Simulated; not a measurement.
# H2Ta2N2, PBE: a self-consistent calculation at fixed positions

Program: an electronic-structure code (development build), plane waves with its own PAW datasets. The cell is a known structure type with other elements put in, then strained and with its atoms displaced. It was generated, and needn't be a real material.

## Input

Lengths are in Å, energies in eV and positions fractional. Keys for the starting density, mixing and convergence are left out.

```yaml
crystal:
  lattice:
    - [2.949227, 0.000214, 0.052897]
    - [0.000214, 2.852311, 0.068493]
    - [0.133916, 0.173401, 7.202072]
  atoms:
    - { symbol: H, position: [0.992954, 0.50691, 0.911017] }
    - { symbol: H, position: [0.513535, 0.9836, 0.113252] }
    - { symbol: Ta, position: [0.975559, 0.525934, 0.331936] }
    - { symbol: Ta, position: [0.497027, 0.017654, 0.665601] }
    - { symbol: "N", position: [0.984231, 0.459511, 0.630782] }
    - { symbol: "N", position: [0.497417, 0.959091, 0.389427] }
kpoints:
  mp_grid: { grid: [6, 6, 3], shift: [0.0, 0.0, 0.0] }
magnetization:
  spin_polarized: false
scf:
  occupations: { method: fermi_dirac }
  lower_state_search: "off"
hamiltonian:
  pseudopotentials: { kind: paw }
  xc: pbe
basis:
  ecutwfc: 420
```

## Result

- Free energy: -20662.3263 eV per cell, -3443.7210 eV per atom (its zero depends on the PAW datasets)
- Energy extrapolated to zero smearing: -20662.2874 eV per cell
- Valence electrons: 38
- k-points at the start of the run: 56
- Spin: not polarised

Electrons near each atom are the smooth valence density's integral over a sphere (radii in Å: H 0.66, Ta 1.40, N 1.02). The spheres may overlap, only waves up to 11 Å⁻¹ are summed, and the values aren't ionic charges.

| Atom | Electrons |
|---|---|
| H 1 | 0.51 |
| H 2 | 0.51 |
| Ta 3 | 11.86 |
| Ta 4 | 12.07 |
| N 5 | 5.34 |
| N 6 | 5.37 |

Long-wave Fourier components of the smooth valence density, as its integral over the cell times exp(-iG·r), in electrons:

| h k l | d, Å | Re | Im |
|---|---|---|---|
| 0 0 1 | 7.192 | -16.5 | 0.22 |
| 0 0 2 | 3.596 | -6.88 | -0.28 |
| 1 0 0 | 2.948 | -0.10 | 1.24 |
| 0 1 0 | 2.850 | 0.03 | 0.45 |
| 1 0 1 | 2.763 | 1.14 | -5.57 |
| 0 1 1 | 2.694 | 2.04 | 4.74 |
| 1 0 -1 | 2.693 | -0.15 | 4.29 |
| 0 1 -1 | 2.607 | -2.81 | -4.67 |
| 0 0 3 | 2.397 | 13.2 | -0.37 |
| 1 0 2 | 2.322 | -0.98 | 3.33 |
| 0 1 2 | 2.288 | -1.81 | -3.59 |
| 1 0 -2 | 2.240 | -0.28 | -3.72 |
| 0 1 -2 | 2.183 | 2.83 | 3.39 |
| 1 -1 0 | 2.050 | -12.1 | -0.62 |

This state isn't known to be the ground state.
